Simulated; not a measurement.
# C8Ca4, PBE: a self-consistent calculation at fixed positions

Program: an electronic-structure code (development build), plane waves with its own PAW datasets. The cell is strained, with displaced atoms. It was generated, and needn't be a real material.

## Input

Lengths are in Å, energies in eV and positions fractional. Keys for the starting density, mixing and convergence are left out.

```yaml
crystal:
  lattice:
    - [4.26423645, 5.98413335, -0.00371871]
    - [4.24621805, -5.98616976, 0.00773395]
    - [0.17177604, 0.23970131, -3.97306273]
  atoms:
    - { symbol: C, position: [0.30279524, 0.05294546, 0.80381108] }
    - { symbol: C, position: [0.67985171, 0.94326531, 0.21184357] }
    - { symbol: Ca, position: [0.50915909, 0.24706472, 0.27200867] }
    - { symbol: Ca, position: [0.49823319, 0.77785588, 0.69220255] }
    - { symbol: Ca, position: [0.98439342, 0.78245431, 0.21088097] }
    - { symbol: Ca, position: [0.02016507, 0.22517046, 0.77884937] }
    - { symbol: C, position: [0.18513784, 0.93856666, 0.69571612] }
    - { symbol: C, position: [0.7978644, 0.07995322, 0.32997634] }
    - { symbol: C, position: [0.74981218, 0.43245232, 0.68857435] }
    - { symbol: C, position: [0.25444195, 0.56180275, 0.31736836] }
    - { symbol: C, position: [0.75030495, 0.56521886, 0.77570143] }
    - { symbol: C, position: [0.24204674, 0.43089574, 0.16976115] }
kpoints:
  mp_grid: { grid: [3, 3, 5], shift: [0.5, 0.5, 0.0] }
magnetization:
  spin_polarized: false
scf:
  occupations: { method: fermi_dirac }
  lower_state_search: "off"
hamiltonian:
  pseudopotentials: { kind: paw }
  xc: pbe
basis:
  ecutwfc: 420
```

## Result

- Free energy: -9266.8373 eV per cell, -772.2364 eV per atom (its zero depends on the PAW datasets)
- Energy extrapolated to zero smearing: -9266.8373 eV per cell
- Valence electrons: 72
- k-points at the start of the run: 23
- Spin: not polarised

Electrons near each atom are the smooth valence density's integral over a sphere (radii in Å: C 1.06, Ca 1.40). The spheres may overlap, only waves up to 11 Å⁻¹ are summed, and the values aren't ionic charges.

| Atom | Electrons |
|---|---|
| C 1 | 4.69 |
| C 2 | 4.41 |
| Ca 3 | 8.37 |
| Ca 4 | 8.44 |
| Ca 5 | 8.38 |
| Ca 6 | 8.43 |
| C 7 | 4.71 |
| C 8 | 4.38 |
| C 9 | 4.86 |
| C 10 | 4.64 |
| C 11 | 4.86 |
| C 12 | 4.67 |

Long-wave Fourier components of the smooth valence density, as its integral over the cell times exp(-iG·r), in electrons:

| h k l | d, Å | Re | Im |
|---|---|---|---|
| 0 1 0 | 6.932 | 4.69 | -0.71 |
| 1 0 0 | 6.923 | -0.24 | 0.15 |
| 1 -1 0 | 5.974 | 1.65 | -0.01 |
| 1 1 0 | 4.251 | 0.21 | -0.42 |
| 0 0 1 | 3.973 | -1.69 | 0.40 |
| 1 -2 0 | 3.608 | -0.26 | 0.54 |
| 2 -1 0 | 3.605 | 7.34 | -1.43 |
| 1 0 1 | 3.555 | 5.33 | -0.57 |
| 0 2 0 | 3.466 | -9.03 | 2.45 |
| 2 0 0 | 3.462 | 5.30 | -1.93 |
| 0 1 -1 | 3.448 | 0.32 | -1.73 |
| 0 1 1 | 3.446 | -0.47 | -0.62 |
| 1 -1 1 | 3.406 | -0.40 | -1.50 |
| 1 0 -1 | 3.346 | 3.19 | -2.49 |

This state isn't known to be the ground state.
